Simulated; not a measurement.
# PrGa2, a composed functional: a self-consistent calculation at fixed positions

Program: an electronic-structure code (development build), plane waves with its own PAW datasets. The cell is a known structure type with other elements put in, at an estimated volume. It was generated, and needn't be a real material.

## Input

Lengths are in Å, energies in eV and positions fractional. Keys for the starting density, mixing and convergence are left out.

```yaml
crystal:
  lattice:
    - [0.0, 3.12604416, 3.12604416]
    - [3.12604416, 0.0, 3.12604416]
    - [3.12604416, 3.12604416, 0.0]
  atoms:
    - { symbol: Pr, position: [0.0, 0.0, 0.0], spin: 2.0 }
    - { symbol: Ga, position: [0.25, 0.25, 0.25] }
    - { symbol: Ga, position: [0.75, 0.75, 0.75] }
kpoints:
  mp_grid: { grid: [3, 3, 3], shift: [0, 0, 0] }
magnetization:
  spin_polarized: true
scf:
  occupations: { method: fermi_dirac }
hamiltonian:
  pseudopotentials: { kind: paw }
  xc:
    exchange: pbe
    correlation: pbe
    exx: { coeff: 0.15, omega: 0.146 }
basis:
  ecutwfc: 420
```

## Result

The hybrid ran on the mesh above. Its free energy and density were then corrected to a 5×5×5 mesh, by adding the change that a PBE run showed between the two meshes.

- Free energy: -14501.8968 eV per cell, -4833.9656 eV per atom (its zero depends on the PAW datasets)
- Valence electrons: 39
- Spin: collinear
- Total spin moment of the cell: about 2.4 μB

Electrons near each atom are the smooth valence density's integral over a sphere (radii in Å: Pr 1.40, Ga 1.40). The spheres may overlap, only waves up to 11 Å⁻¹ are summed, and the values aren't ionic charges. The spin moments are the program's own, from other spheres that don't overlap.

| Atom | Electrons | Spin moment, μB |
|---|---|---|
| Pr 1 | 10.74 | 1.93 |
| Ga 2 | 12.27 | 0.04 |
| Ga 3 | 12.27 | 0.04 |

Long-wave Fourier components of the smooth valence density, as its integral over the cell times exp(-iG·r), in electrons:

| h k l | d, Å | Re | Im |
|---|---|---|---|
| 0 0 1 | 3.610 | 7.01 | 0.00 |
| 0 1 0 | 3.610 | 7.01 | 0.00 |
| 1 0 0 | 3.610 | 7.02 | 0.00 |
| 1 1 1 | 3.610 | 7.01 | 0.00 |
| 0 1 1 | 3.126 | -12.6 | 0.00 |
| 1 0 1 | 3.126 | -12.6 | 0.00 |
| 1 1 0 | 3.126 | -12.6 | 0.00 |
| 1 2 1 | 2.210 | 18.1 | 0.00 |
| 2 1 1 | 2.210 | 18.1 | 0.00 |
| 0 1 -1 | 2.210 | 18.1 | 0.00 |
| 1 0 -1 | 2.210 | 18.1 | 0.00 |
| 1 1 2 | 2.210 | 18.1 | 0.00 |
| 1 -1 0 | 2.210 | 18.1 | 0.00 |
| 0 1 2 | 1.885 | 1.90 | 0.00 |

This state isn't known to be the ground state. An open f shell has many self-consistent states, and a run often ends in a higher one.
